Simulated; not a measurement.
# Ti8Ce2Cd2, PBE: a self-consistent calculation at fixed positions

Program: an electronic-structure code (development build), plane waves with its own PAW datasets. The cell is a known structure type with other elements put in, at an estimated volume. It was generated, and needn't be a real material.

## Input

Lengths are in Å, energies in eV and positions fractional. Keys for the starting density, mixing and convergence are left out.

```yaml
crystal:
  lattice:
    - [0.0, 3.72740475, 3.72740475]
    - [3.72740475, 0.0, 3.72740475]
    - [7.4548095, 7.4548095, 0.0]
  atoms:
    - { symbol: Ti, position: [0.62567, 0.62567, 0.312835] }
    - { symbol: Ti, position: [0.62567, 0.62567, 0.812835] }
    - { symbol: Ti, position: [0.12299, 0.62567, 0.312835] }
    - { symbol: Ti, position: [0.12299, 0.62567, 0.812835] }
    - { symbol: Ti, position: [0.62567, 0.62567, 0.061495] }
    - { symbol: Ti, position: [0.62567, 0.62567, 0.561495] }
    - { symbol: Ti, position: [0.62567, 0.12299, 0.312835] }
    - { symbol: Ti, position: [0.62567, 0.12299, 0.812835] }
    - { symbol: Ce, position: [0.25, 0.25, 0.125] }
    - { symbol: Ce, position: [0.25, 0.25, 0.625] }
    - { symbol: Cd, position: [0.0, 0.0, 0.0] }
    - { symbol: Cd, position: [0.0, 0.0, 0.5] }
kpoints:
  mp_grid: { grid: [4, 4, 2], shift: [0.0, 0.0, 0.0] }
magnetization:
  spin_polarized: true
scf:
  occupations: { method: gaussian, width: 0.2494 }
hamiltonian:
  pseudopotentials: { kind: paw }
  xc: pbe
basis:
  ecutwfc: 420
```

## Result

- Free energy: -49653.2918 eV per cell, -4137.7743 eV per atom (its zero depends on the PAW datasets)
- Energy extrapolated to zero smearing: -49653.0042 eV per cell
- Valence electrons: 160
- k-points at the start of the run: 20 (the crystal's symmetry wasn't imposed)
- Spin: collinear, with every site's spin moment under 0.01 μB

Electrons near each atom are the smooth valence density's integral over a sphere (radii in Å: Ti 1.40, Ce 1.40, Cd 1.40). The spheres may overlap, only waves up to 11 Å⁻¹ are summed, and the values aren't ionic charges.

| Atom | Electrons |
|---|---|
| Ti 1 | 11.28 |
| Ti 2 | 11.28 |
| Ti 3 | 11.28 |
| Ti 4 | 11.28 |
| Ti 5 | 11.28 |
| Ti 6 | 11.28 |
| Ti 7 | 11.28 |
| Ti 8 | 11.28 |
| Ce 9 | 9.64 |
| Ce 10 | 9.64 |
| Cd 11 | 18.98 |
| Cd 12 | 18.98 |

Long-wave Fourier components of the smooth valence density, as its integral over the cell times exp(-iG·r), in electrons:

| h k l | d, Å | Re | Im |
|---|---|---|---|
| 0 0 2 | 4.304 | 6.68 | 11.8 |
| 0 1 0 | 4.304 | 6.68 | 11.8 |
| 1 0 0 | 4.304 | 6.68 | 11.8 |
| 1 1 2 | 4.304 | 6.68 | -11.8 |
| 0 1 2 | 3.727 | 17.5 | 0.00 |
| 1 0 2 | 3.727 | 17.5 | 0.00 |
| 1 1 0 | 3.727 | 17.5 | 0.00 |
| 0 1 -2 | 2.636 | 31.7 | 0.00 |
| 1 0 -2 | 2.636 | 31.7 | 0.00 |
| 1 1 4 | 2.636 | 31.7 | 0.00 |
| 1 2 2 | 2.636 | 31.7 | 0.00 |
| 1 -1 0 | 2.636 | 31.7 | 0.00 |
| 2 1 2 | 2.636 | 31.7 | 0.00 |
| 0 1 4 | 2.248 | 36.7 | 20.1 |

This state isn't known to be the ground state. An open f shell has many self-consistent states, and a run often ends in a higher one.
